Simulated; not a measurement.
# La4Pd2O8, r2SCAN: a self-consistent calculation at fixed positions

Program: an electronic-structure code (development build), plane waves with its own PAW datasets. The cell is a slab in vacuum. It was generated, and needn't be a real material.

## Input

Lengths are in Å, energies in eV and positions fractional. Keys for the starting density, mixing and convergence are left out.

```yaml
crystal:
  lattice:
    - [4.229008, 0.0, 0.0]
    - [2.508214, 6.643246, 0.0]
    - [0.0, 0.0, 21.55548277]
  atoms:
    - { symbol: La, position: [0.445438, 0.131057, 0.46513408] }
    - { symbol: La, position: [0.531614, 0.921057, 0.62911295] }
    - { symbol: La, position: [0.677303, 0.595964, 0.41672539] }
    - { symbol: La, position: [0.854941, 0.36996, 0.58026915] }
    - { symbol: Pd, position: [0.003844, 0.000599, 0.35206536] }
    - { symbol: Pd, position: [0.150707, 0.737583, 0.52884183] }
    - { symbol: O, position: [0.029541, 0.866403, 0.43510501] }
    - { symbol: O, position: [0.188417, 0.64853, 0.6078471] }
    - { symbol: O, position: [0.549782, 0.988987, 0.35116264] }
    - { symbol: O, position: [0.661676, 0.758536, 0.52261645] }
    - { symbol: O, position: [0.299697, 0.412091, 0.39126799] }
    - { symbol: O, position: [0.425213, 0.210339, 0.56488493] }
    - { symbol: O, position: [0.89127, 0.343884, 0.47805943] }
    - { symbol: O, position: [0.94296, 0.128425, 0.64883736] }
kpoints:
  mp_grid: { grid: [5, 3, 1], shift: [0.0, 0.0, 0.0] }
magnetization:
  spin_polarized: false
scf:
  occupations: { method: fermi_dirac }
hamiltonian:
  pseudopotentials: { kind: paw }
  xc: r2scan
basis:
  ecutwfc: 500
efield:
  axis: 3
  dipole_correction: true
  amplitude: -0.078
```

## Result

- Free energy: -43590.5612 eV per cell, -3113.6115 eV per atom (its zero depends on the PAW datasets)
- Energy extrapolated to zero smearing: -43590.5034 eV per cell
- Valence electrons: 128
- k-points at the start of the run: 8
- Spin: not polarised

Electrons near each atom are the smooth valence density's integral over a sphere (radii in Å: La 1.40, Pd 1.40, O 0.95). The spheres may overlap, only waves up to 11 Å⁻¹ are summed, and the values aren't ionic charges.

| Atom | Electrons |
|---|---|
| La 1 | 8.30 |
| La 2 | 8.13 |
| La 3 | 8.24 |
| La 4 | 8.42 |
| Pd 5 | 17.22 |
| Pd 6 | 17.75 |
| O 7 | 5.64 |
| O 8 | 5.71 |
| O 9 | 5.56 |
| O 10 | 5.68 |
| O 11 | 5.58 |
| O 12 | 5.78 |
| O 13 | 5.81 |
| O 14 | 5.66 |

Long-wave Fourier components of the smooth valence density, as its integral over the cell times exp(-iG·r), in electrons:

| h k l | d, Å | Re | Im |
|---|---|---|---|
| 0 0 1 | 21.555 | -104 | -5.84 |
| 0 0 2 | 10.778 | 48.6 | 4.87 |
| 0 0 3 | 7.185 | 2.27 | 3.31 |
| 0 1 0 | 6.643 | 19.0 | 9.59 |
| 0 1 1 | 6.349 | -9.55 | -19.0 |
| 0 1 -1 | 6.349 | -8.82 | -0.60 |
| 0 1 2 | 5.655 | -9.08 | 20.5 |
| 0 1 -2 | 5.655 | -12.8 | -0.72 |
| 0 0 4 | 5.389 | -22.1 | -12.4 |
| 0 1 3 | 4.878 | 17.8 | -12.8 |
| 0 1 -3 | 4.878 | 26.6 | -5.37 |
| 0 0 5 | 4.311 | 11.5 | 15.3 |
| 0 1 4 | 4.185 | -7.13 | 2.65 |
| 0 1 -4 | 4.185 | -20.7 | 11.8 |

This state isn't known to be the ground state.
